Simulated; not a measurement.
# TbHg, PBE: a self-consistent calculation at fixed positions

Program: an electronic-structure code (development build), plane waves with its own PAW datasets. The cell matches entry 1537653 of the Crystallography Open Database, at 1.018 times its volume per atom.

## Input

Lengths are in Å, energies in eV and positions fractional. Keys for the starting density, mixing and convergence are left out.

```yaml
crystal:
  lattice:
    - [3.699939, 0.0, 0.0]
    - [0.0, 3.699939, 0.0]
    - [0.0, 0.0, 3.699939]
  atoms:
    - { symbol: Tb, position: [0.5, 0.5, 0.5] }
    - { symbol: Hg, position: [0.0, 0.0, 0.0] }
kpoints:
  mp_grid: { grid: [5, 5, 5], shift: [0.5, 0.5, 0.5] }
magnetization:
  spin_polarized: false
scf:
  occupations: { method: fermi_dirac }
  lower_state_search: "off"
hamiltonian:
  pseudopotentials: { kind: paw }
  xc: pbe
basis:
  ecutwfc: 420
```

## Result

- Free energy: -23753.3275 eV per cell, -11876.6637 eV per atom (its zero depends on the PAW datasets)
- Energy extrapolated to zero smearing: -23752.9157 eV per cell
- Valence electrons: 39
- k-points at the start of the run: 10
- Spin: not polarised

Electrons near each atom are the smooth valence density's integral over a sphere (radii in Å: Tb 1.40, Hg 1.40). The spheres may overlap, only waves up to 11 Å⁻¹ are summed, and the values aren't ionic charges.

| Atom | Electrons |
|---|---|
| Tb 1 | 16.87 |
| Hg 2 | 18.69 |

Long-wave Fourier components of the smooth valence density, as its integral over the cell times exp(-iG·r), in electrons:

| h k l | d, Å | Re | Im |
|---|---|---|---|
| 0 0 1 | 3.700 | 1.16 | 0.00 |
| 0 1 0 | 3.700 | 1.16 | 0.00 |
| 1 0 0 | 3.700 | 1.16 | 0.00 |
| 0 1 1 | 2.616 | 21.4 | 0.00 |
| 0 1 -1 | 2.616 | 21.4 | 0.00 |
| 1 0 1 | 2.616 | 21.4 | 0.00 |
| 1 0 -1 | 2.616 | 21.4 | 0.00 |
| 1 1 0 | 2.616 | 21.4 | 0.00 |
| 1 -1 0 | 2.616 | 21.4 | 0.00 |
| 1 1 1 | 2.136 | -0.03 | 0.00 |
| 1 1 -1 | 2.136 | -0.03 | 0.00 |
| 1 -1 1 | 2.136 | -0.03 | 0.00 |
| 1 -1 -1 | 2.136 | -0.03 | 0.00 |
| 0 0 2 | 1.850 | 13.7 | 0.00 |

This state isn't known to be the ground state.
